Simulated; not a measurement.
# Zr3Se6Si2Al2Y, PBE: a self-consistent calculation at fixed positions

Program: an electronic-structure code (development build), plane waves with its own PAW datasets. The cell is a stack of two films. It was generated, and needn't be a real material.

## Input

Lengths are in Å, energies in eV and positions fractional. Keys for the starting density, mixing and convergence are left out.

```yaml
crystal:
  lattice:
    - [3.848824, -0.030287, -0.012211]
    - [1.950639, -3.445677, 0.034566]
    - [-0.071788, -0.276107, 23.414999]
  atoms:
    - { symbol: Zr, position: [0.349379, 0.590197, 0.108079] }
    - { symbol: Zr, position: [0.295668, 0.526917, 0.330546] }
    - { symbol: Zr, position: [0.329674, 0.516289, 0.549096] }
    - { symbol: Se, position: [0.615438, 0.930888, 0.163188] }
    - { symbol: Se, position: [0.67665, 0.89437, 0.389558] }
    - { symbol: Se, position: [0.705239, 0.910633, 0.597459] }
    - { symbol: Se, position: [0.985771, 0.140358, 0.054023] }
    - { symbol: Se, position: [0.967341, 0.19023, 0.273229] }
    - { symbol: Se, position: [0.957173, 0.215759, 0.4986] }
    - { symbol: Si, position: [0.516393, 0.576546, 0.708569] }
    - { symbol: Si, position: [0.121825, 0.25913, 0.874473] }
    - { symbol: Al, position: [0.467344, 0.569422, 0.840329] }
    - { symbol: Al, position: [0.146127, 0.236623, 0.739008] }
    - { symbol: "Y", position: [0.807968, 0.977238, 0.954147] }
kpoints:
  mp_grid: { grid: [5, 5, 1], shift: [0.5, 0.5, 0.0] }
magnetization:
  spin_polarized: false
scf:
  occupations: { method: fermi_dirac }
  lower_state_search: "off"
hamiltonian:
  pseudopotentials: { kind: paw }
  xc: pbe
basis:
  ecutwfc: 420
```

## Result

- Free energy: -51567.8224 eV per cell, -3683.4159 eV per atom (its zero depends on the PAW datasets)
- Energy extrapolated to zero smearing: -51567.7257 eV per cell
- Valence electrons: 157
- k-points at the start of the run: 13
- Spin: not polarised

Electrons near each atom are the smooth valence density's integral over a sphere (radii in Å: Zr 1.40, Se 1.40, Si 1.40, Al 1.40, Y 1.40). The spheres may overlap, only waves up to 11 Å⁻¹ are summed, and the values aren't ionic charges.

| Atom | Electrons |
|---|---|
| Zr 1 | 10.45 |
| Zr 2 | 10.13 |
| Zr 3 | 10.45 |
| Se 4 | 15.25 |
| Se 5 | 15.20 |
| Se 6 | 15.40 |
| Se 7 | 15.52 |
| Se 8 | 15.19 |
| Se 9 | 15.34 |
| Si 10 | 3.37 |
| Si 11 | 3.61 |
| Al 12 | 2.23 |
| Al 13 | 2.26 |
| Y 14 | 8.95 |

Long-wave Fourier components of the smooth valence density, as its integral over the cell times exp(-iG·r), in electrons:

| h k l | d, Å | Re | Im |
|---|---|---|---|
| 0 0 1 | 23.410 | -14.5 | -34.9 |
| 0 0 2 | 11.705 | 20.9 | -16.6 |
| 0 0 3 | 7.803 | -0.76 | 5.64 |
| 0 0 4 | 5.852 | -10.5 | -25.8 |
| 0 0 5 | 4.682 | -9.38 | 18.2 |
| 0 0 6 | 3.902 | -6.37 | -2.12 |
| 0 1 0 | 3.429 | 29.2 | -8.19 |
| 0 1 1 | 3.405 | -0.03 | -11.2 |
| 0 1 -1 | 3.382 | 9.77 | 6.88 |
| 1 1 0 | 3.379 | 4.15 | 4.86 |
| 1 1 1 | 3.347 | 5.95 | -8.11 |
| 0 0 7 | 3.344 | 2.66 | -0.42 |
| 1 1 -1 | 3.341 | 16.7 | -3.59 |
| 1 0 0 | 3.334 | 9.74 | 22.3 |

This state isn't known to be the ground state.
